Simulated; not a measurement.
# PSe6In4, PBE: a self-consistent calculation at fixed positions

Program: an electronic-structure code (development build), plane waves with its own PAW datasets. The system is an isolated atom, molecule or cluster in a periodic box.

## Input

Lengths are in Å, energies in eV and positions fractional. Keys for the starting density, mixing and convergence are left out.

```yaml
crystal:
  lattice:
    - [14.815868, 0.0, 0.0]
    - [0.0, 16.887704, 0.0]
    - [0.0, 0.0, 14.630816]
  atoms:
    - { symbol: P, position: [0.512641909, 0.528390106, 0.46183107], spin: 0.0909 }
    - { symbol: Se, position: [0.613774773, 0.492006342, 0.376114075], spin: 0.0909 }
    - { symbol: Se, position: [0.396417717, 0.455290759, 0.463238455], spin: 0.0909 }
    - { symbol: Se, position: [0.467510882, 0.638851559, 0.408336089], spin: 0.0909 }
    - { symbol: Se, position: [0.558608616, 0.531736734, 0.594253334], spin: 0.0909 }
    - { symbol: In, position: [0.67609827, 0.364360139, 0.449005903], spin: 0.0909 }
    - { symbol: In, position: [0.425539373, 0.566833682, 0.692973911], spin: 0.0909 }
    - { symbol: In, position: [0.32390173, 0.461109131, 0.307026089], spin: 0.0909 }
    - { symbol: Se, position: [0.530557678, 0.278565571, 0.465256819], spin: 0.0909 }
    - { symbol: In, position: [0.607387768, 0.721434429, 0.39670004], spin: 0.0909 }
    - { symbol: Se, position: [0.370182073, 0.695866454, 0.62468059], spin: 0.0909 }
kpoints:
  mp_grid: { grid: [1, 1, 1], shift: [0.0, 0.0, 0.0] }
magnetization:
  spin_polarized: true
scf:
  occupations: { method: fermi_dirac, width: 0.0106 }
hamiltonian:
  pseudopotentials: { kind: paw }
  xc: pbe
basis:
  ecutwfc: 420
```

## Result

- Free energy: -55956.9520 eV per cell, -5086.9956 eV per atom (its zero depends on the PAW datasets)
- Energy extrapolated to zero smearing: -55956.9519 eV per cell
- Valence electrons: 153
- k-points at the start of the run: 1
- Spin: collinear
- Total spin moment of the cell: about 1.0 μB

Electrons near each atom are the smooth valence density's integral over a sphere (radii in Å: P 1.39, Se 1.40, In 1.40). The spheres may overlap, only waves up to 11 Å⁻¹ are summed, and the values aren't ionic charges. The spin moments are the program's own, from other spheres that don't overlap.

| Atom | Electrons | Spin moment, μB |
|---|---|---|
| P 1 | 5.79 | 0.00 |
| Se 2 | 15.28 | 0.02 |
| Se 3 | 15.24 | 0.03 |
| Se 4 | 15.22 | -0.02 |
| Se 5 | 15.30 | 0.03 |
| In 6 | 11.39 | -0.04 |
| In 7 | 11.43 | 0.11 |
| In 8 | 11.34 | 0.00 |
| Se 9 | 14.74 | 0.34 |
| In 10 | 11.35 | 0.00 |
| Se 11 | 14.78 | 0.00 |

Long-wave Fourier components of the smooth valence density, as its integral over the cell times exp(-iG·r), in electrons:

| h k l | d, Å | Re | Im |
|---|---|---|---|
| 0 1 0 | 16.888 | -104 | 15.2 |
| 1 0 0 | 14.816 | -118 | -2.72 |
| 0 0 1 | 14.631 | -115 | -19.1 |
| 1 1 0 | 11.137 | 92.2 | -9.16 |
| 1 -1 0 | 11.137 | 65.6 | 20.0 |
| 0 1 1 | 11.058 | 61.3 | 8.19 |
| 0 1 -1 | 11.058 | 88.2 | -19.2 |
| 1 0 1 | 10.410 | 102 | 4.36 |
| 1 0 -1 | 10.410 | 78.2 | -16.4 |
| 1 1 1 | 8.862 | -63.2 | 14.2 |
| 1 1 -1 | 8.862 | -75.1 | 1.49 |
| 1 -1 1 | 8.862 | -56.6 | -20.9 |
| 1 -1 -1 | 8.862 | -38.1 | 12.6 |
| 0 2 0 | 8.444 | 22.7 | -12.7 |

This state isn't known to be the ground state.
